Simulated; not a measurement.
# ScRu2Si2, a composed functional: a self-consistent calculation at fixed positions

Program: an electronic-structure code (development build), plane waves with its own PAW datasets. The cell is a known structure type with other elements put in, then strained and with its atoms displaced. It was generated, and needn't be a real material.

## Input

Lengths are in Å, energies in eV and positions fractional. Keys for the starting density, mixing and convergence are left out.

```yaml
crystal:
  lattice:
    - [0.000497, 3.855392, -0.001199]
    - [3.835155, 0.000497, -0.001548]
    - [1.919802, 1.929475, -4.927912]
  atoms:
    - { symbol: Sc, position: [0.99685, 0.988296, 0.991883] }
    - { symbol: Ru, position: [0.719574, 0.236624, 0.526987] }
    - { symbol: Ru, position: [0.234258, 0.749522, 0.487914] }
    - { symbol: Si, position: [0.366724, 0.368945, 0.264864] }
    - { symbol: Si, position: [0.627529, 0.61864, 0.732948] }
kpoints:
  mp_grid: { grid: [5, 5, 4], shift: [0.5, 0.5, 0.0] }
magnetization:
  spin_polarized: false
scf:
  occupations: { method: cold, width: 0.0231 }
  lower_state_search: "off"
hamiltonian:
  pseudopotentials: { kind: paw }
  xc: { exchange: { pbe: 0.32, rpw86: 0.68 }, correlation: pbesol }
basis:
  ecutwfc: 420
```

## Result

- Free energy: -15279.0520 eV per cell, -3055.8104 eV per atom (its zero depends on the PAW datasets)
- Energy extrapolated to zero smearing: -15279.0521 eV per cell
- Valence electrons: 51
- k-points at the start of the run: 51
- Spin: not polarised

Electrons near each atom are the smooth valence density's integral over a sphere (radii in Å: Sc 1.40, Ru 1.40, Si 1.40). The spheres may overlap, only waves up to 11 Å⁻¹ are summed, and the values aren't ionic charges.

| Atom | Electrons |
|---|---|
| Sc 1 | 9.50 |
| Ru 2 | 15.96 |
| Ru 3 | 15.94 |
| Si 4 | 4.47 |
| Si 5 | 4.73 |

Long-wave Fourier components of the smooth valence density, as its integral over the cell times exp(-iG·r), in electrons:

| h k l | d, Å | Re | Im |
|---|---|---|---|
| 0 0 1 | 4.926 | -18.1 | 1.68 |
| 1 0 1 | 3.591 | 3.28 | 0.28 |
| 1 0 0 | 3.590 | 3.89 | -0.05 |
| 0 1 1 | 3.575 | 6.94 | 0.80 |
| 0 1 0 | 3.573 | 5.76 | 0.49 |
| 1 1 1 | 2.719 | -10.1 | -1.57 |
| 1 -1 0 | 2.719 | -10.1 | -2.17 |
| 1 0 2 | 2.501 | 9.49 | 0.84 |
| 1 0 -1 | 2.499 | 8.96 | 0.36 |
| 0 1 2 | 2.496 | 2.98 | 1.15 |
| 0 1 -1 | 2.494 | 3.66 | -0.08 |
| 0 0 2 | 2.463 | 19.1 | -0.91 |
| 1 1 2 | 2.382 | 19.5 | 2.37 |
| 1 -1 -1 | 2.380 | 19.5 | 1.69 |

This state isn't known to be the ground state.
